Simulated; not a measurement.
# B2Sn5Rh6, r2SCAN: a self-consistent calculation at fixed positions

Program: an electronic-structure code (development build), plane waves with its own PAW datasets. The cell is strained, with displaced atoms. It was generated, and needn't be a real material.

## Input

Lengths are in Å, energies in eV and positions fractional. Keys for the starting density, mixing and convergence are left out.

```yaml
crystal:
  lattice:
    - [3.435012, 5.857289, 0.140314]
    - [-3.218502, 5.732286, 0.025873]
    - [0.097403, 0.081664, 5.710009]
  atoms:
    - { symbol: B, position: [0.011026, 0.970351, 0.516534] }
    - { symbol: Sn, position: [0.978576, 0.596581, 0.993961] }
    - { symbol: Sn, position: [0.607483, 0.405844, 0.994318] }
    - { symbol: Sn, position: [0.410269, 0.000372, 0.007181] }
    - { symbol: B, position: [0.014349, 0.99036, 0.047351] }
    - { symbol: Sn, position: [0.359003, 0.293354, 0.51121] }
    - { symbol: Sn, position: [0.628999, 0.697468, 0.504049] }
    - { symbol: Rh, position: [0.279086, 0.763109, 0.228648] }
    - { symbol: Rh, position: [0.770066, 0.987451, 0.707673] }
    - { symbol: Rh, position: [0.057058, 0.24012, 0.249117] }
    - { symbol: Rh, position: [0.255594, 0.763692, 0.7834] }
    - { symbol: Rh, position: [0.750836, 0.97736, 0.217381] }
    - { symbol: Rh, position: [0.023359, 0.267317, 0.737015] }
kpoints:
  mp_grid: { grid: [3, 3, 3], shift: [0.0, 0.0, 0.5] }
magnetization:
  spin_polarized: false
scf:
  occupations: { method: fermi_dirac }
  lower_state_search: "off"
hamiltonian:
  pseudopotentials: { kind: paw }
  xc: r2scan
basis:
  ecutwfc: 500
```

## Result

- Free energy: -69000.8578 eV per cell, -5307.7583 eV per atom (its zero depends on the PAW datasets)
- Energy extrapolated to zero smearing: -69000.7834 eV per cell
- Valence electrons: 178
- k-points at the start of the run: 14
- Spin: not polarised

Electrons near each atom are the smooth valence density's integral over a sphere (radii in Å: B 1.15, Sn 1.40, Rh 1.40). The spheres may overlap, only waves up to 11 Å⁻¹ are summed, and the values aren't ionic charges.

| Atom | Electrons |
|---|---|
| B 1 | 3.01 |
| Sn 2 | 12.47 |
| Sn 3 | 12.30 |
| Sn 4 | 12.59 |
| B 5 | 3.18 |
| Sn 6 | 12.22 |
| Sn 7 | 12.20 |
| Rh 8 | 16.74 |
| Rh 9 | 16.57 |
| Rh 10 | 16.55 |
| Rh 11 | 16.60 |
| Rh 12 | 16.61 |
| Rh 13 | 16.40 |

Long-wave Fourier components of the smooth valence density, as its integral over the cell times exp(-iG·r), in electrons:

| h k l | d, Å | Re | Im |
|---|---|---|---|
| 1 0 0 | 5.859 | 9.25 | -5.64 |
| 1 1 0 | 5.790 | 3.54 | -7.25 |
| 0 0 1 | 5.706 | 14.6 | 0.56 |
| 0 1 0 | 5.676 | 21.4 | 3.76 |
| 1 0 1 | 4.179 | 2.45 | 1.21 |
| 1 1 1 | 4.122 | 4.63 | 0.74 |
| 0 1 -1 | 4.054 | -2.21 | 9.62 |
| 1 1 -1 | 4.009 | 9.43 | -4.43 |
| 1 0 -1 | 4.002 | 7.49 | -5.99 |
| 0 1 1 | 3.994 | 0.45 | 1.52 |
| 2 1 0 | 3.393 | -32.7 | -23.0 |
| 1 -1 0 | 3.324 | -6.18 | 26.0 |
| 1 2 0 | 3.286 | -10.3 | 37.0 |
| 2 1 1 | 2.971 | -27.0 | 15.4 |

This state isn't known to be the ground state.
